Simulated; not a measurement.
# F4, PBE: a self-consistent calculation at fixed positions

Program: an electronic-structure code (development build), plane waves with its own PAW datasets. The cell is a slab in vacuum. It was generated, and needn't be a real material.

## Input

Lengths are in Å, energies in eV and positions fractional. Keys for the starting density, mixing and convergence are left out.

```yaml
crystal:
  lattice:
    - [3.110725, 0.0, 0.0]
    - [1.599023, -6.910242, 0.0]
    - [0.0, 0.0, 16.119747]
  atoms:
    - { symbol: F, position: [0.400966, 0.959891, 0.132517] }
    - { symbol: F, position: [0.243926, 0.142929, 0.110743] }
    - { symbol: F, position: [0.574798, 0.41801, 0.044266] }
    - { symbol: F, position: [0.596811, 0.616923, 0.037662] }
kpoints:
  mp_grid: { grid: [6, 3, 1], shift: [0.0, 0.5, 0.0] }
magnetization:
  spin_polarized: false
scf:
  occupations: { method: gaussian, width: 0.0526 }
  lower_state_search: "off"
hamiltonian:
  pseudopotentials: { kind: paw }
  xc: pbe
basis:
  ecutwfc: 420
```

## Result

- Free energy: -3222.2338 eV per cell, -805.5584 eV per atom (its zero depends on the PAW datasets)
- Energy extrapolated to zero smearing: -3222.2338 eV per cell
- Valence electrons: 28
- k-points at the start of the run: 10
- Spin: not polarised

Electrons near each atom are the smooth valence density's integral over a sphere (radii in Å: F 0.96). The spheres may overlap, only waves up to 11 Å⁻¹ are summed, and the values aren't ionic charges.

| Atom | Electrons |
|---|---|
| F 1 | 6.76 |
| F 2 | 6.76 |
| F 3 | 6.57 |
| F 4 | 6.57 |

Long-wave Fourier components of the smooth valence density, as its integral over the cell times exp(-iG·r), in electrons:

| h k l | d, Å | Re | Im |
|---|---|---|---|
| 0 0 1 | 16.120 | 23.4 | -13.1 |
| 0 0 2 | 8.060 | 12.2 | -19.9 |
| 0 1 0 | 6.910 | -0.16 | -2.35 |
| 0 1 1 | 6.351 | -4.75 | -6.26 |
| 0 1 -1 | 6.351 | -0.89 | 2.93 |
| 0 0 3 | 5.373 | 0.86 | -18.2 |
| 0 1 2 | 5.246 | -11.8 | -4.83 |
| 0 1 -2 | 5.246 | -5.75 | 5.04 |
| 0 1 3 | 4.242 | -16.2 | 2.24 |
| 0 1 -3 | 4.242 | -10.7 | 2.16 |
| 0 0 4 | 4.030 | -5.29 | -11.1 |
| 0 1 4 | 3.481 | -14.4 | 11.3 |
| 0 1 -4 | 3.481 | -12.0 | -3.85 |
| 0 2 0 | 3.455 | 7.06 | -3.50 |

This state isn't known to be the ground state.
